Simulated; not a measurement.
# Zn2Te2N4H8, a composed functional: a self-consistent calculation at fixed positions

Program: an electronic-structure code (development build), plane waves with its own PAW datasets. The cell comes from a database entry, at a slightly scaled volume.

## Input

Lengths are in Å, energies in eV and positions fractional. Keys for the starting density, mixing and convergence are left out.

```yaml
crystal:
  lattice:
    - [4.23885, 0.0, 0.0]
    - [0.0, 6.932932, 0.0]
    - [-1.137859, 0.0, 7.24307]
  atoms:
    - { symbol: Zn, position: [0.7668, 0.9555, 0.5505] }
    - { symbol: Zn, position: [0.2332, 0.4555, 0.4495] }
    - { symbol: Te, position: [0.78305, 0.3284, 0.62736] }
    - { symbol: Te, position: [0.21695, 0.8284, 0.37264] }
    - { symbol: "N", position: [0.831, 0.836, 0.8168] }
    - { symbol: "N", position: [0.169, 0.336, 0.1832] }
    - { symbol: H, position: [0.812, 0.689093, 0.805491] }
    - { symbol: H, position: [0.188, 0.189093, 0.194509] }
    - { symbol: H, position: [0.057964, 0.866337, 0.880531] }
    - { symbol: H, position: [0.942036, 0.366337, 0.119469] }
    - { symbol: "N", position: [0.606, 0.904, 0.9323] }
    - { symbol: "N", position: [0.394, 0.404, 0.0677] }
    - { symbol: H, position: [0.602, 0.0404, 0.9186] }
    - { symbol: H, position: [0.398, 0.5404, 0.0814] }
    - { symbol: H, position: [0.7532, 0.8815, 0.0581] }
    - { symbol: H, position: [0.2468, 0.3815, 0.9419] }
kpoints:
  mp_grid: { grid: [4, 3, 3], shift: [0.5, 0.5, 0.0] }
magnetization:
  spin_polarized: false
scf:
  occupations: { method: cold, width: 0.0232 }
  lower_state_search: "off"
hamiltonian:
  pseudopotentials: { kind: paw }
  xc: { exchange: r2scan, correlation: pbe }
basis:
  ecutwfc: 500
```

## Result

- Free energy: -22310.0171 eV per cell, -1394.3761 eV per atom (its zero depends on the PAW datasets)
- Energy extrapolated to zero smearing: -22310.0171 eV per cell
- Valence electrons: 84
- k-points at the start of the run: 12
- Spin: not polarised

Electrons near each atom are the smooth valence density's integral over a sphere (radii in Å: Zn 1.40, Te 1.40, N 1.02, H 0.66). The spheres may overlap, only waves up to 11 Å⁻¹ are summed, and the values aren't ionic charges.

| Atom | Electrons |
|---|---|
| Zn 1 | 11.29 |
| Zn 2 | 11.29 |
| Te 3 | 14.25 |
| Te 4 | 14.25 |
| N 5 | 5.53 |
| N 6 | 5.53 |
| H 7 | 0.95 |
| H 8 | 0.95 |
| H 9 | 0.96 |
| H 10 | 0.96 |
| N 11 | 5.54 |
| N 12 | 5.54 |
| H 13 | 1.12 |
| H 14 | 1.12 |
| H 15 | 0.94 |
| H 16 | 0.94 |

Long-wave Fourier components of the smooth valence density, as its integral over the cell times exp(-iG·r), in electrons:

| h k l | d, Å | Re | Im |
|---|---|---|---|
| 0 0 1 | 7.243 | -23.9 | 0.00 |
| 0 1 1 | 5.008 | 4.24 | 4.89 |
| 0 1 -1 | 5.008 | -4.24 | -4.89 |
| 1 0 0 | 4.188 | 5.16 | 0.00 |
| 1 0 -1 | 3.897 | 21.7 | 0.00 |
| 0 0 2 | 3.622 | 15.0 | 0.00 |
| 1 1 0 | 3.584 | 4.02 | 15.7 |
| 1 -1 0 | 3.584 | -4.02 | 15.7 |
| 0 2 0 | 3.466 | 2.87 | 42.1 |
| 1 0 1 | 3.404 | -37.2 | 0.00 |
| 1 1 -1 | 3.397 | -13.0 | -2.43 |
| 1 -1 -1 | 3.397 | 13.0 | -2.43 |
| 0 1 2 | 3.210 | -23.0 | 7.48 |
| 0 1 -2 | 3.210 | 23.0 | -7.48 |

This state isn't known to be the ground state.
